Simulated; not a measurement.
# WOBr4, PBE: a self-consistent calculation at fixed positions

Program: an electronic-structure code (development build), plane waves with its own PAW datasets. The cell is a known structure type with other elements put in, then strained and with its atoms displaced. It was generated, and needn't be a real material.

## Input

Lengths are in Å, energies in eV and positions fractional. Keys for the starting density, mixing and convergence are left out.

```yaml
crystal:
  lattice:
    - [0.009685, -0.007589, 4.259391]
    - [4.42094, -4.256821, 2.148029]
    - [4.447862, 4.293428, -2.127472]
  atoms:
    - { symbol: W, position: [0.996976, 0.002102, 0.993399] }
    - { symbol: O, position: [0.538672, 0.003495, 0.001017] }
    - { symbol: Br, position: [0.332968, 0.8086, 0.322622] }
    - { symbol: Br, position: [0.138665, 0.670049, 0.805767] }
    - { symbol: Br, position: [0.821972, 0.193685, 0.672449] }
    - { symbol: Br, position: [0.012756, 0.323078, 0.191526] }
kpoints:
  mp_grid: { grid: [5, 3, 3], shift: [0.0, 0.0, 0.0] }
magnetization:
  spin_polarized: false
scf:
  occupations: { method: gaussian, width: 0.104 }
  lower_state_search: "off"
hamiltonian:
  pseudopotentials: { kind: paw }
  xc: pbe
basis:
  ecutwfc: 420
```

## Result

- Free energy: -22086.5998 eV per cell, -3681.1000 eV per atom (its zero depends on the PAW datasets)
- Energy extrapolated to zero smearing: -22086.5998 eV per cell
- Valence electrons: 48
- k-points at the start of the run: 23
- Spin: not polarised

Electrons near each atom are the smooth valence density's integral over a sphere (radii in Å: W 1.40, O 0.95, Br 1.40). The spheres may overlap, only waves up to 11 Å⁻¹ are summed, and the values aren't ionic charges.

| Atom | Electrons |
|---|---|
| W 1 | 12.64 |
| O 2 | 5.56 |
| Br 3 | 6.18 |
| Br 4 | 6.14 |
| Br 5 | 6.21 |
| Br 6 | 6.15 |

Long-wave Fourier components of the smooth valence density, as the integral over the cell of the density times exp(-iG·r), in electrons:

| h k l | d, Å | Re | Im |
|---|---|---|---|
| 0 0 1 | 6.178 | 16.1 | 0.37 |
| 0 1 0 | 6.127 | 15.9 | -0.39 |
| 0 1 1 | 4.434 | 12.1 | -0.11 |
| 0 1 -1 | 4.271 | 11.8 | -0.34 |
| 1 1 0 | 3.846 | 10.1 | -1.85 |
| 1 0 -1 | 3.833 | 10.2 | -2.37 |
| 1 1 -1 | 3.817 | 10.1 | -1.95 |
| 1 0 0 | 3.806 | 10.4 | -1.86 |
| 0 0 2 | 3.089 | 3.71 | 0.38 |
| 0 2 0 | 3.063 | 3.87 | -0.48 |
| 1 1 1 | 2.899 | -5.42 | 5.52 |
| 1 2 0 | 2.894 | 1.80 | 1.35 |
| 1 0 -2 | 2.893 | -5.31 | 4.95 |
| 1 -1 -1 | 2.877 | 1.90 | 1.34 |

This state isn't known to be the ground state.
